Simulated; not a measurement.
# Zn2Br4, r2SCAN: a self-consistent calculation at fixed positions

Program: an electronic-structure code (development build), plane waves with its own PAW datasets. The cell is strained, with displaced atoms. It was generated, and needn't be a real material.

## Input

Lengths are in Å, energies in eV and positions fractional. Keys for the starting density, mixing and convergence are left out.

```yaml
crystal:
  lattice:
    - [5.773083, 3.391103, -0.035958]
    - [-1.951931, 3.438856, 0.075807]
    - [-0.075218, -2.19658, 5.96389]
  atoms:
    - { symbol: Zn, position: [0.993345, 0.018952, 0.023315] }
    - { symbol: Zn, position: [0.472975, 0.564397, 0.003883] }
    - { symbol: Br, position: [0.133102, 0.390739, 0.767099] }
    - { symbol: Br, position: [0.611334, 0.854592, 0.774571] }
    - { symbol: Br, position: [0.403647, 0.145011, 0.269374] }
    - { symbol: Br, position: [0.868098, 0.662044, 0.2405] }
kpoints:
  mp_grid: { grid: [3, 5, 3], shift: [0.5, 0.5, 0.0] }
magnetization:
  spin_polarized: false
scf:
  occupations: { method: fermi_dirac, width: 0.0531 }
  lower_state_search: "off"
hamiltonian:
  pseudopotentials: { kind: paw }
  xc: r2scan
basis:
  ecutwfc: 500
```

## Result

- Free energy: -17828.1573 eV per cell, -2971.3595 eV per atom (its zero depends on the PAW datasets)
- Energy extrapolated to zero smearing: -17828.1573 eV per cell
- Valence electrons: 52
- k-points at the start of the run: 23
- Spin: not polarised

Electrons near each atom are the smooth valence density's integral over a sphere (radii in Å: Zn 1.40, Br 1.40). The spheres may overlap, only waves up to 11 Å⁻¹ are summed, and the values aren't ionic charges.

| Atom | Electrons |
|---|---|
| Zn 1 | 10.85 |
| Zn 2 | 11.08 |
| Br 3 | 6.10 |
| Br 4 | 6.13 |
| Br 5 | 6.09 |
| Br 6 | 6.11 |

Long-wave Fourier components of the smooth valence density, as its integral over the cell times exp(-iG·r), in electrons:

| h k l | d, Å | Re | Im |
|---|---|---|---|
| 1 0 0 | 6.568 | -1.31 | -0.97 |
| 0 0 1 | 5.992 | 22.2 | -1.85 |
| 1 0 -1 | 4.928 | -0.88 | 0.38 |
| 1 0 1 | 4.053 | 1.56 | -1.59 |
| 0 1 0 | 3.797 | 0.39 | 3.50 |
| 0 1 -1 | 3.709 | 0.62 | 5.48 |
| 1 1 -1 | 3.348 | 14.8 | -1.30 |
| 1 -1 0 | 3.346 | 16.8 | 6.32 |
| 2 0 0 | 3.284 | 18.0 | 3.48 |
| 1 1 0 | 3.232 | 4.29 | -1.30 |
| 2 0 -1 | 3.148 | 4.11 | 4.69 |
| 1 -1 1 | 3.124 | 3.78 | 4.96 |
| 0 0 2 | 2.996 | 5.38 | -1.01 |
| 1 0 -2 | 2.950 | -0.24 | 1.77 |

This state isn't known to be the ground state.
